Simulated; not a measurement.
# FeO3Cs, r2SCANh: a self-consistent calculation at fixed positions

Program: an electronic-structure code (development build), plane waves with its own PAW datasets. The cell is a known structure type with other elements put in, at an estimated volume. It was generated, and needn't be a real material.

## Input

Lengths are in Å, energies in eV and positions fractional. Keys for the starting density, mixing and convergence are left out.

```yaml
crystal:
  lattice:
    - [4.113523, 0.0, 0.0]
    - [0.0, 4.113523, 0.0]
    - [0.0, 0.0, 4.182493]
  atoms:
    - { symbol: Fe, position: [0.5, 0.5, 0.5], spin: 4.0 }
    - { symbol: O, position: [0.5, 0.5, 0.044] }
    - { symbol: Cs, position: [0.0, 0.0, 0.018] }
    - { symbol: O, position: [0.5, 0.0, 0.54] }
    - { symbol: O, position: [0.0, 0.5, 0.54] }
kpoints:
  mp_grid: { grid: [3, 3, 3], shift: [0, 0, 0] }
magnetization:
  spin_polarized: true
scf:
  occupations: { method: fermi_dirac }
hamiltonian:
  pseudopotentials: { kind: paw }
  xc: r2scanh
basis:
  ecutwfc: 500
```

## Result

The hybrid ran on the mesh above. Its free energy and density were then corrected to a 5×5×4 mesh, by adding the change that an r2SCAN run showed between the two meshes.

- Free energy: -11872.7299 eV per cell, -2374.5460 eV per atom (its zero depends on the PAW datasets)
- Valence electrons: 43
- k-points at the start of the run: 6
- Spin: collinear
- Total spin moment of the cell: about 7.4 μB

Electrons near each atom are the smooth valence density's integral over a sphere (radii in Å: Fe 1.40, O 0.95, Cs 1.40). The spheres may overlap, only waves up to 11 Å⁻¹ are summed, and the values aren't ionic charges. The spin moments are the program's own, from other spheres that don't overlap.

| Atom | Electrons | Spin moment, μB |
|---|---|---|
| Fe 1 | 15.57 | 3.86 |
| O 2 | 5.57 | 0.71 |
| Cs 3 | 6.76 | 0.07 |
| O 4 | 5.50 | 0.89 |
| O 5 | 5.50 | 0.89 |

Long-wave Fourier components of the smooth valence density, as its integral over the cell times exp(-iG·r), in electrons:

| h k l | d, Å | Re | Im |
|---|---|---|---|
| 0 0 1 | 4.183 | -13.0 | 0.57 |
| 0 1 0 | 4.114 | -13.1 | 0.00 |
| 1 0 0 | 4.114 | -13.1 | 0.00 |
| 0 1 1 | 2.933 | 9.57 | 0.92 |
| 0 1 -1 | 2.933 | 9.57 | -0.92 |
| 1 0 1 | 2.933 | 9.57 | 0.92 |
| 1 0 -1 | 2.933 | 9.57 | -0.92 |
| 1 1 0 | 2.909 | 9.63 | 0.00 |
| 1 -1 0 | 2.909 | 9.63 | 0.00 |
| 1 1 1 | 2.388 | 2.56 | -3.04 |
| 1 1 -1 | 2.388 | 2.56 | 3.04 |
| 1 -1 1 | 2.388 | 2.56 | -3.04 |
| 1 -1 -1 | 2.388 | 2.56 | 3.04 |
| 0 0 2 | 2.091 | 18.1 | -5.10 |

This state isn't known to be the ground state. A hybrid can settle in a wrong state on a partly filled d or f shell, so these values are doubtful.
